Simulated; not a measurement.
# B3N6NaSr4, PBE: a self-consistent calculation at fixed positions

Program: an electronic-structure code (development build), plane waves with its own PAW datasets. The cell matches entry 8103450 of the Crystallography Open Database, at 1.003 times its volume per atom.

## Input

Lengths are in Å, energies in eV and positions fractional. Keys for the starting density, mixing and convergence are left out.

```yaml
crystal:
  lattice:
    - [-3.787829, 3.787829, 3.787829]
    - [3.787829, -3.787829, 3.787829]
    - [3.787829, 3.787829, -3.787829]
  atoms:
    - { symbol: B, position: [0.0, 0.5, 0.5] }
    - { symbol: B, position: [0.5, 0.0, 0.5] }
    - { symbol: B, position: [0.5, 0.5, 0.0] }
    - { symbol: "N", position: [0.0, 0.325, 0.325] }
    - { symbol: "N", position: [0.325, 0.0, 0.325] }
    - { symbol: "N", position: [0.0, 0.675, 0.675] }
    - { symbol: "N", position: [0.675, 0.0, 0.675] }
    - { symbol: "N", position: [0.325, 0.325, 0.0] }
    - { symbol: "N", position: [0.675, 0.675, 0.0] }
    - { symbol: Na, position: [0.0, 0.0, 0.0] }
    - { symbol: Sr, position: [0.5, 0.5, 0.5] }
    - { symbol: Sr, position: [0.5, 0.0, 0.0] }
    - { symbol: Sr, position: [0.0, 0.0, 0.5] }
    - { symbol: Sr, position: [0.0, 0.5, 0.0] }
kpoints:
  mp_grid: { grid: [4, 4, 4], shift: [0.5, 0.5, 0.5] }
magnetization:
  spin_polarized: false
scf:
  occupations: { method: fermi_dirac }
  lower_state_search: "off"
hamiltonian:
  pseudopotentials: { kind: paw }
  xc: pbe
basis:
  ecutwfc: 420
```

## Result

- Free energy: -18449.7333 eV per cell, -1317.8381 eV per atom (its zero depends on the PAW datasets)
- Energy extrapolated to zero smearing: -18449.7333 eV per cell
- Valence electrons: 88
- k-points at the start of the run: 6
- Spin: not polarised

Electrons near each atom are the smooth valence density's integral over a sphere (radii in Å: B 1.15, N 1.02, Na 1.40, Sr 1.40). The spheres may overlap, only waves up to 11 Å⁻¹ are summed, and the values aren't ionic charges.

| Atom | Electrons |
|---|---|
| B 1 | 4.54 |
| B 2 | 4.54 |
| B 3 | 4.54 |
| N 4 | 5.10 |
| N 5 | 5.10 |
| N 6 | 5.10 |
| N 7 | 5.10 |
| N 8 | 5.10 |
| N 9 | 5.10 |
| Na 10 | 8.50 |
| Sr 11 | 8.06 |
| Sr 12 | 8.06 |
| Sr 13 | 8.06 |
| Sr 14 | 8.06 |

Long-wave Fourier components of the smooth valence density, as its integral over the cell times exp(-iG·r), in electrons:

| h k l | d, Å | Re | Im |
|---|---|---|---|
| 0 0 1 | 5.357 | 6.66 | 0.00 |
| 0 1 0 | 5.357 | 6.66 | 0.00 |
| 0 1 -1 | 5.357 | 6.66 | 0.00 |
| 1 0 0 | 5.357 | 6.66 | 0.00 |
| 1 0 -1 | 5.357 | 6.66 | 0.00 |
| 1 -1 0 | 5.357 | 6.66 | 0.00 |
| 1 1 -1 | 3.788 | 0.57 | 0.00 |
| 1 -1 1 | 3.788 | 0.57 | 0.00 |
| 1 -1 -1 | 3.788 | 0.57 | 0.00 |
| 0 2 -1 | 3.093 | -5.58 | 0.00 |
| 1 0 -2 | 3.093 | -5.58 | 0.00 |
| 1 1 0 | 3.093 | -5.58 | 0.00 |
| 1 1 -2 | 3.093 | -5.58 | 0.00 |
| 1 -2 0 | 3.093 | -5.58 | 0.00 |

This state isn't known to be the ground state.
